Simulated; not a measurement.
# ZnO2H2, r2SCAN: a self-consistent calculation at fixed positions

Program: an electronic-structure code (development build), plane waves with its own PAW datasets. The system is an isolated atom, molecule or cluster in a periodic box.

## Input

Lengths are in Å, energies in eV and positions fractional. Keys for the starting density, mixing and convergence are left out.

```yaml
crystal:
  lattice:
    - [9.698413, 0.0, 0.0]
    - [0.0, 10.844865, 0.0]
    - [0.0, 0.0, 12.396562]
  atoms:
    - { symbol: Zn, position: [0.528745946, 0.541488469, 0.48509573] }
    - { symbol: O, position: [0.497468359, 0.607855157, 0.604854247] }
    - { symbol: H, position: [0.438500391, 0.566986862, 0.656940528] }
    - { symbol: O, position: [0.561499609, 0.473731627, 0.357283007] }
    - { symbol: H, position: [0.522967838, 0.392144843, 0.343059472] }
kpoints:
  mp_grid: { grid: [1, 1, 1], shift: [0.0, 0.0, 0.0] }
magnetization:
  spin_polarized: false
scf:
  occupations: { method: fermi_dirac }
  lower_state_search: "off"
hamiltonian:
  pseudopotentials: { kind: paw }
  xc: r2scan
basis:
  ecutwfc: 500
```

## Result

- Free energy: -4493.3235 eV per cell, -898.6647 eV per atom (its zero depends on the PAW datasets)
- Energy extrapolated to zero smearing: -4493.3235 eV per cell
- Valence electrons: 26
- k-points at the start of the run: 1
- Spin: not polarised

Electrons near each atom are the smooth valence density's integral over a sphere (radii in Å: Zn 1.40, O 0.95, H 0.66). The spheres may overlap, only waves up to 11 Å⁻¹ are summed, and the values aren't ionic charges.

| Atom | Electrons |
|---|---|
| Zn 1 | 12.27 |
| O 2 | 5.91 |
| H 3 | 1.04 |
| O 4 | 5.84 |
| H 5 | 1.02 |

Long-wave Fourier components of the smooth valence density, as its integral over the cell times exp(-iG·r), in electrons:

| h k l | d, Å | Re | Im |
|---|---|---|---|
| 0 0 1 | 12.397 | -21.0 | -2.13 |
| 0 1 0 | 10.845 | -23.2 | 5.62 |
| 1 0 0 | 9.698 | -24.3 | 4.09 |
| 0 1 1 | 8.162 | 15.2 | -2.33 |
| 0 1 -1 | 8.162 | 22.3 | -7.88 |
| 1 0 1 | 7.638 | 22.1 | -1.47 |
| 1 0 -1 | 7.638 | 17.4 | -4.87 |
| 1 1 0 | 7.229 | 21.8 | -9.38 |
| 1 -1 0 | 7.229 | 21.5 | 1.54 |
| 1 1 1 | 6.245 | -16.4 | 5.44 |
| 1 1 -1 | 6.245 | -18.7 | 10.5 |
| 1 -1 1 | 6.245 | -23.2 | -4.03 |
| 1 -1 -1 | 6.245 | -12.2 | 0.24 |
| 0 0 2 | 6.198 | 9.89 | 1.93 |

This state isn't known to be the ground state.
